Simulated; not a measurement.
# Cr2Cu4O8, a composed functional: a self-consistent calculation at fixed positions

Program: an electronic-structure code (development build), plane waves with its own PAW datasets. The cell is a known structure type with other elements put in, at an estimated volume. It was generated, and needn't be a real material.

## Input

Lengths are in Å, energies in eV and positions fractional. Keys for the starting density, mixing and convergence are left out.

```yaml
crystal:
  lattice:
    - [-3.02336619, 3.02336619, 3.90178568]
    - [3.02336619, -3.02336619, 3.90178568]
    - [3.02336619, 3.02336619, -3.90178568]
  atoms:
    - { symbol: Cr, position: [0.625, 0.375, 0.25] }
    - { symbol: Cr, position: [0.375, 0.625, 0.75] }
    - { symbol: Cu, position: [0.0, 0.0, 0.0] }
    - { symbol: Cu, position: [0.0, 0.5, 0.0] }
    - { symbol: Cu, position: [0.5, 0.0, 0.5] }
    - { symbol: Cu, position: [0.0, 0.0, 0.5] }
    - { symbol: O, position: [0.78867, 0.25374, 0.53493] }
    - { symbol: O, position: [0.25374, 0.21881, 0.46507] }
    - { symbol: O, position: [0.21881, 0.25374, 0.96507] }
    - { symbol: O, position: [0.25374, 0.78867, 0.03493] }
    - { symbol: O, position: [0.21133, 0.74626, 0.46507] }
    - { symbol: O, position: [0.74626, 0.21133, 0.96507] }
    - { symbol: O, position: [0.78119, 0.74626, 0.03493] }
    - { symbol: O, position: [0.74626, 0.78119, 0.53493] }
kpoints:
  mp_grid: { grid: [4, 4, 4], shift: [0.0, 0.0, 0.0] }
magnetization:
  spin_polarized: false
scf:
  occupations: { method: fermi_dirac }
  lower_state_search: "off"
hamiltonian:
  pseudopotentials: { kind: paw }
  xc:
    exchange: { pbe: { weight: 1.0, kappa: 1.29, mu: 0.1647 } }
    correlation: pbe
basis:
  ecutwfc: 420
```

## Result

- Free energy: -37641.8845 eV per cell, -2688.7060 eV per atom (its zero depends on the PAW datasets)
- Energy extrapolated to zero smearing: -37641.7196 eV per cell
- Valence electrons: 152
- k-points at the start of the run: 13
- Spin: not polarised

Electrons near each atom are the smooth valence density's integral over a sphere (radii in Å: Cr 1.40, Cu 1.40, O 0.95). The spheres may overlap, only waves up to 11 Å⁻¹ are summed, and the values aren't ionic charges.

| Atom | Electrons |
|---|---|
| Cr 1 | 13.60 |
| Cr 2 | 13.60 |
| Cu 3 | 19.28 |
| Cu 4 | 19.28 |
| Cu 5 | 19.28 |
| Cu 6 | 19.28 |
| O 7 | 5.64 |
| O 8 | 5.64 |
| O 9 | 5.64 |
| O 10 | 5.64 |
| O 11 | 5.64 |
| O 12 | 5.64 |
| O 13 | 5.64 |
| O 14 | 5.64 |

Long-wave Fourier components of the smooth valence density, as its integral over the cell times exp(-iG·r), in electrons:

| h k l | d, Å | Re | Im |
|---|---|---|---|
| 0 1 0 | 4.780 | 21.4 | 0.00 |
| 0 1 -1 | 4.780 | -21.4 | 0.00 |
| 1 0 0 | 4.780 | 21.4 | 0.00 |
| 1 0 -1 | 4.780 | 21.4 | 0.00 |
| 1 -1 1 | 3.023 | -20.1 | 0.00 |
| 1 -1 -1 | 3.023 | 20.1 | 0.00 |
| 0 2 -1 | 2.882 | -17.6 | 0.00 |
| 1 1 0 | 2.882 | 17.6 | 0.00 |
| 1 1 -2 | 2.882 | -17.6 | 0.00 |
| 2 0 -1 | 2.882 | 17.6 | 0.00 |
| 0 1 1 | 2.555 | -34.7 | 0.00 |
| 0 1 -2 | 2.555 | 34.7 | 0.00 |
| 1 0 1 | 2.555 | 34.7 | 0.00 |
| 1 0 -2 | 2.555 | 34.7 | 0.00 |

This state isn't known to be the ground state.
